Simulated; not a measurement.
# AgCd2Au, PBEsol: a self-consistent calculation at fixed positions

Program: an electronic-structure code (development build), plane waves with its own PAW datasets. The cell is strained, with displaced atoms. It was generated, and needn't be a real material.

## Input

Lengths are in Å, energies in eV and positions fractional. Keys for the starting density, mixing and convergence are left out.

```yaml
crystal:
  lattice:
    - [0.004039, 3.369054, 3.37623]
    - [3.334424, 0.011083, 3.369186]
    - [3.341292, 3.368877, 0.004215]
  atoms:
    - { symbol: Ag, position: [0.980346, 0.036424, 0.970693] }
    - { symbol: Cd, position: [0.29461, 0.306102, 0.253881] }
    - { symbol: Cd, position: [0.765008, 0.679044, 0.790178] }
    - { symbol: Au, position: [0.474171, 0.618317, 0.45073] }
kpoints:
  mp_grid: { grid: [5, 5, 5], shift: [0.0, 0.0, 0.5] }
magnetization:
  spin_polarized: false
scf:
  occupations: { method: fermi_dirac }
  lower_state_search: "off"
hamiltonian:
  pseudopotentials: { kind: paw }
  xc: pbesol
basis:
  ecutwfc: 420
```

## Result

- Free energy: -36897.2385 eV per cell, -9224.3096 eV per atom (its zero depends on the PAW datasets)
- Energy extrapolated to zero smearing: -36897.2174 eV per cell
- Valence electrons: 78
- k-points at the start of the run: 63
- Spin: not polarised

Electrons near each atom are the smooth valence density's integral over a sphere (radii in Å: Ag 1.40, Cd 1.40, Au 1.40). The spheres may overlap, only waves up to 11 Å⁻¹ are summed, and the values aren't ionic charges.

| Atom | Electrons |
|---|---|
| Ag 1 | 18.15 |
| Cd 2 | 18.88 |
| Cd 3 | 18.93 |
| Au 4 | 17.90 |

Long-wave Fourier components of the smooth valence density, as its integral over the cell times exp(-iG·r), in electrons:

| h k l | d, Å | Re | Im |
|---|---|---|---|
| 1 1 1 | 3.883 | 12.1 | 1.78 |
| 1 0 0 | 3.877 | -2.14 | 0.08 |
| 0 0 1 | 3.877 | 4.53 | -2.09 |
| 0 1 0 | 3.866 | -8.08 | 5.59 |
| 1 1 0 | 3.371 | -0.89 | -4.95 |
| 1 0 1 | 3.363 | -2.93 | 19.3 |
| 0 1 1 | 3.336 | -2.32 | -3.46 |
| 2 1 1 | 2.385 | 36.8 | -7.85 |
| 0 1 -1 | 2.377 | 32.9 | -8.43 |
| 1 1 2 | 2.372 | 38.5 | -5.67 |
| 1 0 -1 | 2.372 | 40.8 | -3.01 |
| 1 2 1 | 2.370 | 30.2 | -12.8 |
| 1 -1 0 | 2.365 | 35.6 | 5.72 |
| 2 2 1 | 2.032 | -9.37 | 11.1 |

This state isn't known to be the ground state.
